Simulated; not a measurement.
# Os2Pb2I6, a composed functional: a self-consistent calculation at fixed positions

Program: an electronic-structure code (development build), plane waves with its own PAW datasets. The cell is a known structure type with other elements put in, then strained and with its atoms displaced. It was generated, and needn't be a real material.

## Input

Lengths are in Å, energies in eV and positions fractional. Keys for the starting density, mixing and convergence are left out.

```yaml
crystal:
  lattice:
    - [3.300768, 3.868327, 5.794236]
    - [3.320918, -3.876479, 5.788203]
    - [8.516982, -0.022165, 0.028901]
  atoms:
    - { symbol: Os, position: [0.008626, 0.996561, 0.993023] }
    - { symbol: Os, position: [0.503313, 0.490387, 0.503389] }
    - { symbol: Pb, position: [0.719778, 0.726614, 0.757326] }
    - { symbol: Pb, position: [0.278615, 0.269491, 0.242561] }
    - { symbol: I, position: [0.274672, 0.808729, 0.172568] }
    - { symbol: I, position: [0.210762, 0.714947, 0.805559] }
    - { symbol: I, position: [0.723458, 0.194536, 0.825225] }
    - { symbol: I, position: [0.810261, 0.266897, 0.181809] }
    - { symbol: I, position: [0.706949, 0.714566, 0.357768] }
    - { symbol: I, position: [0.297732, 0.285625, 0.630798] }
kpoints:
  mp_grid: { grid: [3, 3, 3], shift: [0.5, 0.5, 0.0] }
magnetization:
  spin_polarized: false
scf:
  occupations: { method: fermi_dirac }
  lower_state_search: "off"
hamiltonian:
  pseudopotentials: { kind: paw }
  xc:
    exchange: { pbe: { weight: 1.0, kappa: 0.664, mu: 0.195 } }
    correlation: pbesol
total_charge: 2
basis:
  ecutwfc: 420
```

## Result

- Free energy: -91461.8432 eV per cell, -9146.1843 eV per atom (its zero depends on the PAW datasets)
- Energy extrapolated to zero smearing: -91461.5946 eV per cell
- Valence electrons: 160
- k-points at the start of the run: 14
- Spin: not polarised

Electrons near each atom are the smooth valence density's integral over a sphere (radii in Å: Os 1.40, Pb 1.40, I 1.40). The spheres may overlap, only waves up to 11 Å⁻¹ are summed, and the values aren't ionic charges.

| Atom | Electrons |
|---|---|
| Os 1 | 14.66 |
| Os 2 | 14.65 |
| Pb 3 | 11.61 |
| Pb 4 | 11.62 |
| I 5 | 15.03 |
| I 6 | 14.98 |
| I 7 | 15.01 |
| I 8 | 14.99 |
| I 9 | 15.07 |
| I 10 | 15.13 |

Long-wave Fourier components of the smooth valence density, as its integral over the cell times exp(-iG·r), in electrons:

| h k l | d, Å | Re | Im |
|---|---|---|---|
| 0 0 1 | 7.380 | 6.88 | 0.76 |
| 1 0 0 | 6.439 | -8.33 | -0.99 |
| 0 1 0 | 6.429 | -4.08 | -0.95 |
| 1 1 1 | 6.339 | 8.53 | 0.06 |
| 1 1 0 | 5.780 | 31.2 | -0.24 |
| 0 1 1 | 5.711 | 30.6 | -0.80 |
| 1 0 1 | 5.683 | 32.3 | -1.38 |
| 1 0 -1 | 4.303 | 29.9 | 1.69 |
| 0 1 -1 | 4.286 | 32.3 | 2.16 |
| 1 1 2 | 4.205 | 10.4 | -0.11 |
| 1 -1 0 | 3.872 | 17.1 | 0.34 |
| 1 2 1 | 3.858 | 13.6 | -0.97 |
| 2 1 1 | 3.853 | 12.9 | -1.26 |
| 1 1 -1 | 3.734 | 53.8 | -3.88 |

This state isn't known to be the ground state.
